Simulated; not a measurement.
# Cd2Tb2F12, PBE: a self-consistent calculation at fixed positions

Program: an electronic-structure code (development build), plane waves with its own PAW datasets. The cell is strained, with displaced atoms. It was generated, and needn't be a real material.

## Input

Lengths are in Å, energies in eV and positions fractional. Keys for the starting density, mixing and convergence are left out.

```yaml
crystal:
  lattice:
    - [5.471233, -0.217368, -0.114914]
    - [-0.217368, 5.39007, 0.077014]
    - [-0.170443, 0.114229, 7.695824]
  atoms:
    - { symbol: Cd, position: [0.003614, 0.999051, 0.49833] }
    - { symbol: Cd, position: [0.994422, 5.0e-06, 0.001128] }
    - { symbol: Tb, position: [0.497857, 0.503063, 0.752789] }
    - { symbol: Tb, position: [0.502186, 0.49512, 0.246209] }
    - { symbol: F, position: [0.212191, 0.263537, 0.319649] }
    - { symbol: F, position: [0.740246, 0.197126, 0.815407] }
    - { symbol: F, position: [0.798969, 0.733488, 0.320248] }
    - { symbol: F, position: [0.262013, 0.79817, 0.822563] }
    - { symbol: F, position: [0.804378, 0.733264, 0.67138] }
    - { symbol: F, position: [0.260882, 0.793359, 0.183491] }
    - { symbol: F, position: [0.198773, 0.263245, 0.682978] }
    - { symbol: F, position: [0.737352, 0.190613, 0.177867] }
    - { symbol: F, position: [0.34642, 0.694459, 0.49678] }
    - { symbol: F, position: [0.30542, 0.348755, 0.998904] }
    - { symbol: F, position: [0.646241, 0.306995, 0.497952] }
    - { symbol: F, position: [0.698824, 0.650182, 0.996664] }
kpoints:
  mp_grid: { grid: [4, 4, 3], shift: [0.5, 0.0, 0.5] }
magnetization:
  spin_polarized: false
scf:
  occupations: { method: fermi_dirac }
  lower_state_search: "off"
hamiltonian:
  pseudopotentials: { kind: paw }
  xc: pbe
basis:
  ecutwfc: 420
```

## Result

- Free energy: -46096.4210 eV per cell, -2881.0263 eV per atom (its zero depends on the PAW datasets)
- Energy extrapolated to zero smearing: -46095.5804 eV per cell
- Valence electrons: 162
- k-points at the start of the run: 24
- Spin: not polarised

Electrons near each atom are the smooth valence density's integral over a sphere (radii in Å: Cd 1.40, Tb 1.40, F 0.96). The spheres may overlap, only waves up to 11 Å⁻¹ are summed, and the values aren't ionic charges.

| Atom | Electrons |
|---|---|
| Cd 1 | 18.45 |
| Cd 2 | 18.38 |
| Tb 3 | 16.90 |
| Tb 4 | 16.97 |
| F 5 | 6.71 |
| F 6 | 6.65 |
| F 7 | 6.70 |
| F 8 | 6.63 |
| F 9 | 6.69 |
| F 10 | 6.65 |
| F 11 | 6.70 |
| F 12 | 6.64 |
| F 13 | 6.64 |
| F 14 | 6.69 |
| F 15 | 6.65 |
| F 16 | 6.69 |

Long-wave Fourier components of the smooth valence density, as the integral over the cell of the density times exp(-iG·r), in electrons:

| h k l | d, Å | Re | Im |
|---|---|---|---|
| 0 0 1 | 7.689 | 0.37 | -0.45 |
| 1 0 0 | 5.454 | -2.96 | -0.06 |
| 0 1 0 | 5.376 | -3.21 | 0.17 |
| 1 0 -1 | 4.538 | -1.51 | 0.30 |
| 0 1 1 | 4.462 | 0.59 | -0.77 |
| 1 0 1 | 4.364 | -1.17 | 1.22 |
| 0 1 -1 | 4.352 | 1.05 | -0.07 |
| 1 -1 0 | 3.990 | 61.9 | -0.39 |
| 0 0 2 | 3.844 | -2.77 | 0.38 |
| 1 1 0 | 3.686 | 59.4 | 1.71 |
| 1 -1 -1 | 3.616 | 0.39 | 2.05 |
| 1 -1 1 | 3.471 | -1.72 | 1.38 |
| 1 1 -1 | 3.336 | 0.50 | 0.91 |
| 1 1 1 | 3.311 | 2.59 | 0.41 |

This state isn't known to be the ground state. Spin polarisation was switched off, and a magnetic state may lie much lower.
